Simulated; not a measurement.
# H8Sn2, r2SCAN: a self-consistent calculation at fixed positions

Program: an electronic-structure code (development build), plane waves with its own PAW datasets. The cell is a crystal's, with a point defect. It was generated, and needn't be a real material. It carries a charge of +1 e.

## Input

Lengths are in Å, energies in eV and positions fractional. Keys for the starting density, mixing and convergence are left out.

```yaml
crystal:
  lattice:
    - [0.096322, 4.57346, 0.002245]
    - [4.477456, -2.192744, -0.015266]
    - [-0.083739, 2.279715, -7.770351]
  atoms:
    - { symbol: H, position: [0.919204, 0.730463, 0.754993] }
    - { symbol: Sn, position: [0.08625, 0.256875, 0.261279] }
    - { symbol: H, position: [0.937377, 0.412627, 0.798366] }
    - { symbol: H, position: [0.332566, 0.058342, 0.689832] }
    - { symbol: H, position: [0.066651, 0.550138, 0.181246] }
    - { symbol: H, position: [0.683375, 0.951483, 0.296551] }
    - { symbol: H, position: [0.758134, 0.643024, 0.548984] }
    - { symbol: H, position: [0.678487, 0.853345, 0.911919] }
    - { symbol: H, position: [0.235957, 0.354735, 0.434159] }
    - { symbol: Sn, position: [0.330162, 0.162785, 0.065371] }
kpoints:
  mp_grid: { grid: [5, 4, 3], shift: [0.0, 0.5, 0.5] }
magnetization:
  spin_polarized: false
scf:
  occupations: { method: fermi_dirac }
  lower_state_search: "off"
hamiltonian:
  pseudopotentials: { kind: paw }
  xc: r2scan
total_charge: 1
basis:
  ecutwfc: 500
```

## Result

- Free energy: -12180.3002 eV per cell, -1218.0300 eV per atom (its zero depends on the PAW datasets)
- Energy extrapolated to zero smearing: -12180.2499 eV per cell
- Valence electrons: 35
- k-points at the start of the run: 30
- Spin: not polarised

Electrons near each atom are the smooth valence density's integral over a sphere (radii in Å: H 0.66, Sn 1.40). The spheres may overlap, only waves up to 11 Å⁻¹ are summed, and the values aren't ionic charges.

| Atom | Electrons |
|---|---|
| H 1 | 0.39 |
| Sn 2 | 13.88 |
| H 3 | 0.40 |
| H 4 | 0.39 |
| H 5 | 0.63 |
| H 6 | 0.58 |
| H 7 | 0.41 |
| H 8 | 0.45 |
| H 9 | 0.62 |
| Sn 10 | 13.24 |

Long-wave Fourier components of the smooth valence density, as the integral over the cell of the density times exp(-iG·r), in electrons:

| h k l | d, Å | Re | Im |
|---|---|---|---|
| 0 0 1 | 7.772 | 9.69 | -16.1 |
| 0 1 0 | 4.522 | 4.50 | -18.3 |
| 1 0 0 | 4.017 | 4.86 | -12.8 |
| 1 0 1 | 4.002 | -13.8 | -13.2 |
| 0 1 -1 | 3.932 | 18.6 | -4.99 |
| 1 -1 1 | 3.890 | 10.0 | -13.9 |
| 0 0 2 | 3.886 | -4.66 | -5.15 |
| 0 1 1 | 3.885 | -8.53 | -7.76 |
| 1 -1 0 | 3.880 | 9.52 | 0.58 |
| 1 0 -1 | 3.251 | 4.04 | -0.50 |
| 1 0 2 | 3.227 | -16.8 | 2.96 |
| 1 -1 2 | 3.180 | -7.78 | -13.9 |
| 1 -1 -1 | 3.164 | -3.82 | -1.01 |
| 0 1 -2 | 2.968 | 6.43 | 6.00 |

This state isn't known to be the ground state.
